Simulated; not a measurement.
# Fe2Sb4, r2SCAN: a self-consistent calculation at fixed positions

Program: an electronic-structure code (development build), plane waves with its own PAW datasets. The cell is disordered. It was generated, and needn't be a real material.

## Input

Lengths are in Å, energies in eV and positions fractional. Keys for the starting density, mixing and convergence are left out.

```yaml
crystal:
  lattice:
    - [5.022366, -0.173678, 0.346247]
    - [0.915584, 4.857212, -0.826902]
    - [-0.693853, -0.51144, 5.523437]
  atoms:
    - { symbol: Fe, position: [0.014643, 0.252736, 0.513442] }
    - { symbol: Fe, position: [0.81638, 0.186084, 0.040246] }
    - { symbol: Sb, position: [0.552301, 0.993638, 0.502278] }
    - { symbol: Sb, position: [0.659427, 0.646378, 0.857439] }
    - { symbol: Sb, position: [0.328934, 0.478899, 0.227504] }
    - { symbol: Sb, position: [0.134954, 0.791737, 0.702436] }
kpoints:
  mp_grid: { grid: [4, 4, 4], shift: [0.0, 0.0, 0.0] }
magnetization:
  spin_polarized: false
scf:
  occupations: { method: fermi_dirac }
  lower_state_search: "off"
hamiltonian:
  pseudopotentials: { kind: paw }
  xc: r2scan
basis:
  ecutwfc: 500
```

## Result

- Free energy: -34962.1481 eV per cell, -5827.0247 eV per atom (its zero depends on the PAW datasets)
- Energy extrapolated to zero smearing: -34962.0000 eV per cell
- Valence electrons: 92
- k-points at the start of the run: 36
- Spin: not polarised

Electrons near each atom are the smooth valence density's integral over a sphere (radii in Å: Fe 1.40, Sb 1.40). The spheres may overlap, only waves up to 11 Å⁻¹ are summed, and the values aren't ionic charges.

| Atom | Electrons |
|---|---|
| Fe 1 | 15.43 |
| Fe 2 | 15.35 |
| Sb 3 | 13.10 |
| Sb 4 | 13.17 |
| Sb 5 | 13.07 |
| Sb 6 | 13.25 |

Long-wave Fourier components of the smooth valence density, as its integral over the cell times exp(-iG·r), in electrons:

| h k l | d, Å | Re | Im |
|---|---|---|---|
| 0 0 1 | 5.375 | -6.89 | 6.97 |
| 1 0 0 | 4.989 | 4.06 | 5.95 |
| 0 1 0 | 4.779 | 1.19 | -6.96 |
| 0 1 -1 | 4.175 | 8.10 | -4.08 |
| 1 1 0 | 3.696 | 10.8 | -5.36 |
| 1 0 -1 | 3.686 | 1.33 | 8.84 |
| 1 0 1 | 3.628 | -9.33 | 21.9 |
| 1 1 -1 | 3.417 | 5.39 | 4.52 |
| 1 -1 0 | 3.250 | -6.34 | 23.0 |
| 0 1 1 | 3.172 | -27.2 | 8.63 |
| 1 -1 1 | 3.023 | 23.4 | -4.83 |
| 1 1 1 | 2.773 | 27.2 | 2.50 |
| 0 0 2 | 2.688 | 11.8 | -6.13 |
| 0 1 -2 | 2.671 | 27.1 | -19.6 |

This state isn't known to be the ground state.
